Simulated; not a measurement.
# BaCd2Ga2, PBE: a self-consistent calculation at fixed positions

Program: an electronic-structure code (development build), plane waves with its own PAW datasets. The cell is a known structure type with other elements put in, then strained and with its atoms displaced. It was generated, and needn't be a real material.

## Input

Lengths are in Å, energies in eV and positions fractional. Keys for the starting density, mixing and convergence are left out.

```yaml
crystal:
  lattice:
    - [-0.080764, 4.7983, -0.018437]
    - [4.80459, -0.080764, -0.020804]
    - [2.386458, 2.38052, -5.642616]
  atoms:
    - { symbol: Ba, position: [0.921472, 0.949249, 0.000807] }
    - { symbol: Cd, position: [0.707807, 0.206575, 0.488213] }
    - { symbol: Cd, position: [0.24635, 0.698473, 0.567367] }
    - { symbol: Ga, position: [0.31273, 0.357754, 0.261401] }
    - { symbol: Ga, position: [0.59399, 0.604289, 0.756919] }
kpoints:
  mp_grid: { grid: [4, 4, 3], shift: [0.5, 0.0, 0.0] }
magnetization:
  spin_polarized: false
scf:
  occupations: { method: fermi_dirac }
  lower_state_search: "off"
hamiltonian:
  pseudopotentials: { kind: paw }
  xc: pbe
basis:
  ecutwfc: 420
```

## Result

- Free energy: -30025.5879 eV per cell, -6005.1176 eV per atom (its zero depends on the PAW datasets)
- Energy extrapolated to zero smearing: -30025.5354 eV per cell
- Valence electrons: 76
- k-points at the start of the run: 24
- Spin: not polarised

Electrons near each atom are the smooth valence density's integral over a sphere (radii in Å: Ba 1.40, Cd 1.40, Ga 1.40). The spheres may overlap, only waves up to 11 Å⁻¹ are summed, and the values aren't ionic charges.

| Atom | Electrons |
|---|---|
| Ba 1 | 7.38 |
| Cd 2 | 18.82 |
| Cd 3 | 18.85 |
| Ga 4 | 11.90 |
| Ga 5 | 12.08 |

Long-wave Fourier components of the smooth valence density, as its integral over the cell times exp(-iG·r), in electrons:

| h k l | d, Å | Re | Im |
|---|---|---|---|
| 0 0 1 | 5.623 | -26.9 | 5.92 |
| 0 1 1 | 4.431 | -16.6 | -0.02 |
| 1 0 1 | 4.424 | 0.90 | -1.50 |
| 0 1 0 | 4.402 | -10.7 | -0.28 |
| 1 0 0 | 4.399 | -11.9 | -1.76 |
| 1 -1 0 | 3.452 | -5.39 | 8.56 |
| 1 1 1 | 3.338 | -5.37 | 2.39 |
| 0 1 2 | 2.968 | 28.6 | 0.42 |
| 1 0 2 | 2.965 | -0.57 | 6.81 |
| 1 -1 -1 | 2.943 | 27.5 | 0.59 |
| 0 1 -1 | 2.942 | 22.0 | 6.56 |
| 1 0 -1 | 2.942 | 12.8 | 5.34 |
| 1 -1 1 | 2.941 | 28.0 | -7.16 |
| 1 1 2 | 2.885 | 24.8 | 4.56 |

This state isn't known to be the ground state.
